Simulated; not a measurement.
# Cl6HfTe4, a composed functional: a self-consistent calculation at fixed positions

Program: an electronic-structure code (development build), plane waves with its own PAW datasets. The cell is strained, with displaced atoms. It was generated, and needn't be a real material.

## Input

Lengths are in Å, energies in eV and positions fractional. Keys for the starting density, mixing and convergence are left out.

```yaml
crystal:
  lattice:
    - [6.650834, 0.014268, -0.01047]
    - [0.629176, 6.738684, 0.014676]
    - [1.901944, 2.012696, 7.237331]
  atoms:
    - { symbol: Cl, position: [0.122303, 0.633544, 0.116197] }
    - { symbol: Cl, position: [0.882133, 0.347349, 0.880665] }
    - { symbol: Hf, position: [0.007011, 0.011511, 0.996563] }
    - { symbol: Cl, position: [0.219732, 0.017409, 0.694314] }
    - { symbol: Cl, position: [0.784351, 0.963867, 0.305192] }
    - { symbol: Cl, position: [0.266066, 0.123205, 0.107334] }
    - { symbol: Cl, position: [0.723222, 0.882951, 0.915527] }
    - { symbol: Te, position: [0.50597, 0.411902, 0.288939] }
    - { symbol: Te, position: [0.501447, 0.599, 0.70002] }
    - { symbol: Te, position: [0.269635, 0.680798, 0.460241] }
    - { symbol: Te, position: [0.736034, 0.310225, 0.544271] }
kpoints:
  mp_grid: { grid: [3, 3, 3], shift: [0.5, 0.0, 0.0] }
magnetization:
  spin_polarized: false
scf:
  occupations: { method: cold, width: 0.0223 }
  lower_state_search: "off"
hamiltonian:
  pseudopotentials: { kind: paw }
  xc: { exchange: { rpbe: 0.16, rpw86: 0.84 }, correlation: lyp }
basis:
  ecutwfc: 420
```

## Result

- Free energy: -50431.1438 eV per cell, -4584.6494 eV per atom (its zero depends on the PAW datasets)
- Energy extrapolated to zero smearing: -50431.1438 eV per cell
- Valence electrons: 132
- k-points at the start of the run: 14
- Spin: not polarised

Electrons near each atom are the smooth valence density's integral over a sphere (radii in Å: Cl 1.28, Hf 1.40, Te 1.40). The spheres may overlap, only waves up to 11 Å⁻¹ are summed, and the values aren't ionic charges.

| Atom | Electrons |
|---|---|
| Cl 1 | 6.23 |
| Cl 2 | 6.30 |
| Hf 3 | 24.05 |
| Cl 4 | 6.27 |
| Cl 5 | 6.27 |
| Cl 6 | 6.28 |
| Cl 7 | 6.26 |
| Te 8 | 14.01 |
| Te 9 | 14.04 |
| Te 10 | 14.04 |
| Te 11 | 14.00 |

Long-wave Fourier components of the smooth valence density, as its integral over the cell times exp(-iG·r), in electrons:

| h k l | d, Å | Re | Im |
|---|---|---|---|
| 0 0 1 | 7.236 | 3.70 | -0.07 |
| 0 1 0 | 6.488 | 2.45 | -1.08 |
| 1 0 0 | 6.447 | 2.24 | -0.52 |
| 0 1 1 | 5.646 | 32.2 | -1.15 |
| 1 0 1 | 5.472 | 28.8 | -0.15 |
| 1 1 1 | 4.749 | 14.4 | -0.55 |
| 1 1 0 | 4.638 | 58.1 | -3.39 |
| 1 -1 0 | 4.511 | 19.5 | 2.64 |
| 1 0 -1 | 4.346 | 40.3 | -1.35 |
| 0 1 -1 | 4.290 | 37.1 | -3.27 |
| 1 -1 -1 | 3.877 | 36.3 | 1.73 |
| 1 -1 1 | 3.781 | 23.2 | -1.02 |
| 0 0 2 | 3.618 | 16.8 | -1.39 |
| 0 1 2 | 3.599 | 18.7 | 0.78 |

This state isn't known to be the ground state.
